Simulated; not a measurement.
# EuO2Pr2, PBE with spin-orbit coupling: a self-consistent calculation at fixed positions

Program: an electronic-structure code (development build), plane waves with its own PAW datasets. The cell is a known structure type with other elements put in, at an estimated volume. It was generated, and needn't be a real material.

## Input

Lengths are in Å, energies in eV and positions fractional. Keys for the starting density, mixing and convergence are left out.

```yaml
crystal:
  lattice:
    - [0.0, 4.0760544, 0.0]
    - [4.0760544, 0.0, 0.0]
    - [2.0380272, 2.0380272, -6.44382667]
  atoms:
    - { symbol: Eu, position: [0.0, 0.0, 0.0], spin: 7, spin_axis: [0.28871, 0.28871, -0.91285] }
    - { symbol: O, position: [0.25, 0.75, 0.5] }
    - { symbol: O, position: [0.75, 0.25, 0.5] }
    - { symbol: Pr, position: [0.33894, 0.33894, 0.32212], spin: 2, spin_axis: [0.28871, 0.28871, -0.91285] }
    - { symbol: Pr, position: [0.66106, 0.66106, 0.67788], spin: 2, spin_axis: [0.28871, 0.28871, -0.91285] }
kpoints:
  mp_grid: { grid: [5, 5, 3], shift: [0.5, 0.5, 0.5] }
magnetization:
  noncollinear: true
  spin_orbit: true
scf:
  occupations: { method: fermi_dirac }
hamiltonian:
  pseudopotentials: { kind: paw_fr }
  xc: pbe
basis:
  ecutwfc: 420
```

## Result

- Free energy: -23798.2107 eV per cell, -4759.6421 eV per atom (its zero depends on the PAW datasets)
- Energy extrapolated to zero smearing: -23798.0205 eV per cell
- Valence electrons: 55
- k-points at the start of the run: 24
- Spin: spinor wavefunctions
- Total spin moment of the cell: about (0.1, 0.1, -13.1) μB

Electrons near each atom are the smooth valence density's integral over a sphere (radii in Å: Eu 1.40, O 0.95, Pr 1.40). The spheres may overlap, only waves up to 11 Å⁻¹ are summed, and the values aren't ionic charges. The spin moments are the program's own, under a smooth weight round each atom that overlaps its neighbours', so an atom can show some of a neighbour's spin and they needn't add up to the total.

| Atom | Electrons | Spin moment (x, y, z), μB |
|---|---|---|
| Eu 1 | 14.89 | 0.04, 0.04, -6.62 |
| O 2 | 5.69 | 0.00, 0.00, -0.06 |
| O 3 | 5.69 | 0.00, 0.00, -0.06 |
| Pr 4 | 10.60 | 0.01, 0.01, -1.98 |
| Pr 5 | 10.60 | 0.01, 0.01, -1.98 |

Long-wave Fourier components of the smooth valence density, as its integral over the cell times exp(-iG·r), in electrons:

| h k l | d, Å | Re | Im |
|---|---|---|---|
| 0 0 1 | 6.444 | -5.86 | 0.00 |
| 0 1 0 | 3.886 | 3.58 | 0.00 |
| 0 1 1 | 3.886 | 3.58 | 0.00 |
| 1 0 0 | 3.886 | 3.58 | 0.00 |
| 1 0 1 | 3.886 | 3.58 | 0.00 |
| 0 0 2 | 3.222 | 12.3 | 0.00 |
| 0 1 2 | 2.957 | 20.7 | 0.00 |
| 0 1 -1 | 2.957 | 20.7 | 0.00 |
| 1 0 2 | 2.957 | 20.7 | 0.00 |
| 1 0 -1 | 2.957 | 20.7 | 0.00 |
| 1 1 1 | 2.882 | 11.2 | 0.00 |
| 1 -1 0 | 2.882 | 11.2 | 0.00 |
| 1 1 0 | 2.631 | 12.7 | 0.00 |
| 1 1 2 | 2.631 | 12.7 | 0.00 |

This state isn't known to be the ground state. An open f shell has many self-consistent states, and a run often ends in a higher one.
